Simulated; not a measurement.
# Gd3Ag3Ge3, PBE: a self-consistent calculation at fixed positions

Program: an electronic-structure code (development build), plane waves with its own PAW datasets. The cell is strained, with displaced atoms. It was generated, and needn't be a real material.

## Input

Lengths are in Å, energies in eV and positions fractional. Keys for the starting density, mixing and convergence are left out.

```yaml
crystal:
  lattice:
    - [6.823919, -0.140531, 0.199205]
    - [-3.533663, 6.267966, -0.019998]
    - [0.117712, 0.054316, 4.212312]
  atoms:
    - { symbol: Gd, position: [0.413084, 0.006023, 0.008535], spin: 7.0 }
    - { symbol: Gd, position: [0.580335, 0.579685, 0.992826], spin: -7.0 }
    - { symbol: Gd, position: [0.998729, 0.428375, 0.001041], spin: 7.0 }
    - { symbol: Ag, position: [0.745698, 0.993521, 0.50213] }
    - { symbol: Ag, position: [0.249003, 0.258052, 0.485463] }
    - { symbol: Ag, position: [0.002617, 0.75439, 0.484804] }
    - { symbol: Ge, position: [0.663626, 0.328858, 0.494582] }
    - { symbol: Ge, position: [0.317344, 0.652531, 0.512463] }
    - { symbol: Ge, position: [0.00016, 0.99476, 0.014947] }
kpoints:
  mp_grid: { grid: [3, 3, 4], shift: [0.0, 0.5, 0.5] }
magnetization:
  spin_polarized: true
scf:
  occupations: { method: fermi_dirac }
hamiltonian:
  pseudopotentials: { kind: paw }
  xc: pbe
basis:
  ecutwfc: 420
```

## Result

- Free energy: -63658.3094 eV per cell, -7073.1455 eV per atom (its zero depends on the PAW datasets)
- Energy extrapolated to zero smearing: -63658.2767 eV per cell
- Valence electrons: 153
- k-points at the start of the run: 18
- Spin: collinear
- Total spin moment of the cell: about 7.0 μB

Electrons near each atom are the smooth valence density's integral over a sphere (radii in Å: Gd 1.40, Ag 1.40, Ge 1.40). The spheres may overlap, only waves up to 11 Å⁻¹ are summed, and the values aren't ionic charges. The spin moments are the program's own, from other spheres that don't overlap.

| Atom | Electrons | Spin moment, μB |
|---|---|---|
| Gd 1 | 15.79 | 6.93 |
| Gd 2 | 15.78 | -6.97 |
| Gd 3 | 15.83 | 6.92 |
| Ag 4 | 18.19 | 0.00 |
| Ag 5 | 18.25 | -0.01 |
| Ag 6 | 18.24 | 0.00 |
| Ge 7 | 13.22 | -0.02 |
| Ge 8 | 13.23 | -0.02 |
| Ge 9 | 13.11 | -0.01 |

Long-wave Fourier components of the smooth valence density, as its integral over the cell times exp(-iG·r), in electrons:

| h k l | d, Å | Re | Im |
|---|---|---|---|
| 0 1 0 | 6.192 | 4.02 | 0.46 |
| 1 -1 0 | 6.075 | 5.83 | -1.43 |
| 1 0 0 | 5.867 | 6.35 | -1.41 |
| 0 0 1 | 4.206 | -17.6 | -3.41 |
| 1 -2 0 | 3.597 | 4.51 | 3.70 |
| 1 0 1 | 3.525 | -2.88 | -2.11 |
| 0 1 1 | 3.525 | -2.43 | -1.58 |
| 1 -1 1 | 3.522 | -4.49 | -4.08 |
| 1 1 0 | 3.467 | 2.76 | 10.4 |
| 0 1 -1 | 3.436 | 0.10 | 2.60 |
| 2 -1 0 | 3.406 | 2.65 | -5.84 |
| 1 -1 -1 | 3.398 | 1.24 | -1.26 |
| 1 0 -1 | 3.321 | -0.72 | 2.79 |
| 0 2 0 | 3.096 | 11.2 | 1.27 |

This state isn't known to be the ground state.
